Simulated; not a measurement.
# Am2Cl6, PBE: a self-consistent calculation at fixed positions

Program: an electronic-structure code (development build), plane waves with its own PAW datasets. The cell is a known structure type with other elements put in, at an estimated volume. It was generated, and needn't be a real material.

## Input

Lengths are in Å, energies in eV and positions fractional. Keys for the starting density, mixing and convergence are left out.

```yaml
crystal:
  lattice:
    - [3.91302536, 6.77755592, 0.0]
    - [-3.91302536, 6.77755592, 0.0]
    - [0.0, 0.0, 4.33166054]
  atoms:
    - { symbol: Am, position: [0.3333, 0.3334, 0.25] }
    - { symbol: Am, position: [0.6666, 0.6667, 0.75] }
    - { symbol: Cl, position: [0.375, 0.917, 0.25] }
    - { symbol: Cl, position: [0.083, 0.292, 0.75] }
    - { symbol: Cl, position: [0.708, 0.375, 0.25] }
    - { symbol: Cl, position: [0.625, 0.083, 0.75] }
    - { symbol: Cl, position: [0.917, 0.708, 0.25] }
    - { symbol: Cl, position: [0.292, 0.625, 0.75] }
kpoints:
  mp_grid: { grid: [3, 3, 4], shift: [0.0, 0.0, 0.0] }
magnetization:
  spin_polarized: true
scf:
  occupations: { method: fermi_dirac }
hamiltonian:
  pseudopotentials: { kind: paw }
  xc: pbe
basis:
  ecutwfc: 420
```

## Result

- Free energy: -37722.1326 eV per cell, -4715.2666 eV per atom (its zero depends on the PAW datasets)
- Energy extrapolated to zero smearing: -37721.9163 eV per cell
- Valence electrons: 76
- k-points at the start of the run: 15
- Spin: collinear
- Total spin moment of the cell: about 12.0 μB

Electrons near each atom are the smooth valence density's integral over a sphere (radii in Å: Am 1.40, Cl 1.28). The spheres may overlap, only waves up to 11 Å⁻¹ are summed, and the values aren't ionic charges. The spin moments are the program's own, from other spheres that don't overlap.

| Atom | Electrons | Spin moment, μB |
|---|---|---|
| Am 1 | 14.07 | 6.00 |
| Am 2 | 14.07 | 6.00 |
| Cl 3 | 6.17 | -0.07 |
| Cl 4 | 6.17 | -0.07 |
| Cl 5 | 6.17 | -0.07 |
| Cl 6 | 6.17 | -0.07 |
| Cl 7 | 6.17 | -0.07 |
| Cl 8 | 6.17 | -0.07 |

Long-wave Fourier components of the smooth valence density, as the integral over the cell of the density times exp(-iG·r), in electrons:

| h k l | d, Å | Re | Im |
|---|---|---|---|
| 0 1 0 | 6.778 | -15.4 | 0.00 |
| 1 0 0 | 6.778 | -15.4 | 0.00 |
| 1 1 0 | 6.778 | -15.4 | 0.00 |
| 1 -1 0 | 3.913 | 10.4 | 0.01 |
| 1 2 0 | 3.913 | 10.4 | -0.01 |
| 2 1 0 | 3.913 | 10.4 | 0.01 |
| 0 1 1 | 3.650 | -11.0 | 0.01 |
| 0 1 -1 | 3.650 | 11.0 | -0.01 |
| 1 0 1 | 3.650 | -11.0 | -0.01 |
| 1 0 -1 | 3.650 | 11.0 | 0.01 |
| 1 1 1 | 3.650 | 11.0 | 0.00 |
| 1 1 -1 | 3.650 | -11.0 | 0.00 |
| 0 2 0 | 3.389 | -12.4 | 0.01 |
| 2 0 0 | 3.389 | -12.4 | -0.01 |

This state isn't known to be the ground state. An open f shell has many self-consistent states, and a run often ends in a higher one.
